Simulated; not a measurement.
# LuBi2Se4Br, a composed functional: a self-consistent calculation at fixed positions

Program: an electronic-structure code (development build), plane waves with its own PAW datasets. The cell is a known structure type with other elements put in, at an estimated volume. It was generated, and needn't be a real material.

## Input

Lengths are in Å, energies in eV and positions fractional. Keys for the starting density, mixing and convergence are left out.

```yaml
crystal:
  lattice:
    - [4.355933, 0.0, 0.0]
    - [0.0, 4.355933, 0.0]
    - [0.0, 0.0, 10.343186]
  atoms:
    - { symbol: Lu, position: [0.0, 0.0, 0.0] }
    - { symbol: Bi, position: [0.5, 0.5, 0.7293] }
    - { symbol: Bi, position: [0.5, 0.5, 0.2707] }
    - { symbol: Se, position: [0.5, 0.0, 0.854] }
    - { symbol: Se, position: [0.0, 0.5, 0.854] }
    - { symbol: Se, position: [0.5, 0.0, 0.146] }
    - { symbol: Se, position: [0.0, 0.5, 0.146] }
    - { symbol: Br, position: [0.0, 0.0, 0.5] }
kpoints:
  mp_grid: { grid: [4, 4, 2], shift: [0.5, 0.5, 0.0] }
magnetization:
  spin_polarized: false
scf:
  occupations: { method: fermi_dirac, width: 0.0151 }
  lower_state_search: "off"
hamiltonian:
  pseudopotentials: { kind: paw }
  xc: { exchange: slater, correlation: lyp }
basis:
  ecutwfc: 420
```

## Result

- Free energy: -62377.8047 eV per cell, -7797.2256 eV per atom (its zero depends on the PAW datasets)
- Energy extrapolated to zero smearing: -62377.8047 eV per cell
- Valence electrons: 126
- k-points at the start of the run: 6
- Spin: not polarised

Electrons near each atom are the smooth valence density's integral over a sphere (radii in Å: Lu 1.40, Bi 1.40, Se 1.40, Br 1.40). The spheres may overlap, only waves up to 11 Å⁻¹ are summed, and the values aren't ionic charges.

| Atom | Electrons |
|---|---|
| Lu 1 | 23.38 |
| Bi 2 | 13.04 |
| Bi 3 | 13.04 |
| Se 4 | 15.46 |
| Se 5 | 15.46 |
| Se 6 | 15.46 |
| Se 7 | 15.46 |
| Br 8 | 5.89 |

Long-wave Fourier components of the smooth valence density, as its integral over the cell times exp(-iG·r), in electrons:

| h k l | d, Å | Re | Im |
|---|---|---|---|
| 0 0 1 | 10.343 | 51.2 | 0.00 |
| 0 0 2 | 5.172 | -10.0 | 0.00 |
| 0 1 0 | 4.356 | 3.95 | 0.00 |
| 1 0 0 | 4.356 | 3.95 | 0.00 |
| 0 1 1 | 4.014 | 18.2 | 0.00 |
| 0 1 -1 | 4.014 | 18.2 | 0.00 |
| 1 0 1 | 4.014 | 18.2 | 0.00 |
| 1 0 -1 | 4.014 | 18.2 | 0.00 |
| 0 0 3 | 3.448 | -22.2 | 0.00 |
| 0 1 2 | 3.332 | 38.5 | 0.00 |
| 0 1 -2 | 3.332 | 38.5 | 0.00 |
| 1 0 2 | 3.332 | 38.5 | 0.00 |
| 1 0 -2 | 3.332 | 38.5 | 0.00 |
| 1 1 0 | 3.080 | -7.87 | 0.00 |

This state isn't known to be the ground state.
